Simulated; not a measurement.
# PbO3ZrGa, PBE: a self-consistent calculation at fixed positions

Program: an electronic-structure code (development build), plane waves with its own PAW datasets. The cell is a crystal's, with a point defect. It was generated, and needn't be a real material.

## Input

Lengths are in Å, energies in eV and positions fractional. Keys for the starting density, mixing and convergence are left out.

```yaml
crystal:
  lattice:
    - [3.190942, 3.26474, 0.027403]
    - [3.123487, -3.197365, -0.052164]
    - [0.017379, -0.055779, -4.584959]
  atoms:
    - { symbol: Pb, position: [0.005532, 0.989269, 0.006376] }
    - { symbol: O, position: [0.467154, 0.017738, 0.500754] }
    - { symbol: O, position: [0.960934, 0.528371, 0.507422] }
    - { symbol: O, position: [0.480602, 0.492426, 0.005094] }
    - { symbol: Zr, position: [0.477027, 0.514391, 0.499493] }
    - { symbol: Ga, position: [0.518931, 0.036446, 0.805179] }
kpoints:
  mp_grid: { grid: [4, 4, 4], shift: [0.0, 0.5, 0.0] }
magnetization:
  spin_polarized: false
scf:
  occupations: { method: fermi_dirac }
  lower_state_search: "off"
hamiltonian:
  pseudopotentials: { kind: paw }
  xc: pbe
total_charge: -1
basis:
  ecutwfc: 420
```

## Result

- Free energy: -21560.0254 eV per cell, -3593.3376 eV per atom (its zero depends on the PAW datasets)
- Energy extrapolated to zero smearing: -21559.9576 eV per cell
- Valence electrons: 58
- k-points at the start of the run: 32
- Spin: not polarised

Electrons near each atom are the smooth valence density's integral over a sphere (radii in Å: Pb 1.40, O 0.95, Zr 1.40, Ga 1.40). The spheres may overlap, only waves up to 11 Å⁻¹ are summed, and the values aren't ionic charges.

| Atom | Electrons |
|---|---|
| Pb 1 | 12.27 |
| O 2 | 6.18 |
| O 3 | 5.57 |
| O 4 | 5.61 |
| Zr 5 | 10.17 |
| Ga 6 | 14.73 |

Long-wave Fourier components of the smooth valence density, as its integral over the cell times exp(-iG·r), in electrons:

| h k l | d, Å | Re | Im |
|---|---|---|---|
| 0 0 1 | 4.584 | 0.35 | 9.82 |
| 1 0 0 | 4.564 | -14.1 | -0.69 |
| 0 1 0 | 4.468 | 7.16 | -0.90 |
| 1 0 -1 | 3.253 | 7.66 | 9.02 |
| 0 1 1 | 3.236 | 14.9 | 6.97 |
| 1 -1 0 | 3.230 | 0.73 | -3.44 |
| 1 0 1 | 3.216 | 5.20 | -8.46 |
| 0 1 -1 | 3.164 | 10.5 | -9.42 |
| 1 1 0 | 3.157 | 0.62 | 3.78 |
| 1 -1 -1 | 2.671 | 9.55 | 9.67 |
| 1 -1 1 | 2.610 | 11.2 | -7.21 |
| 1 1 1 | 2.610 | 8.18 | -5.71 |
| 1 1 -1 | 2.590 | 13.4 | 10.2 |
| 0 0 2 | 2.292 | 14.3 | 3.97 |

This state isn't known to be the ground state.
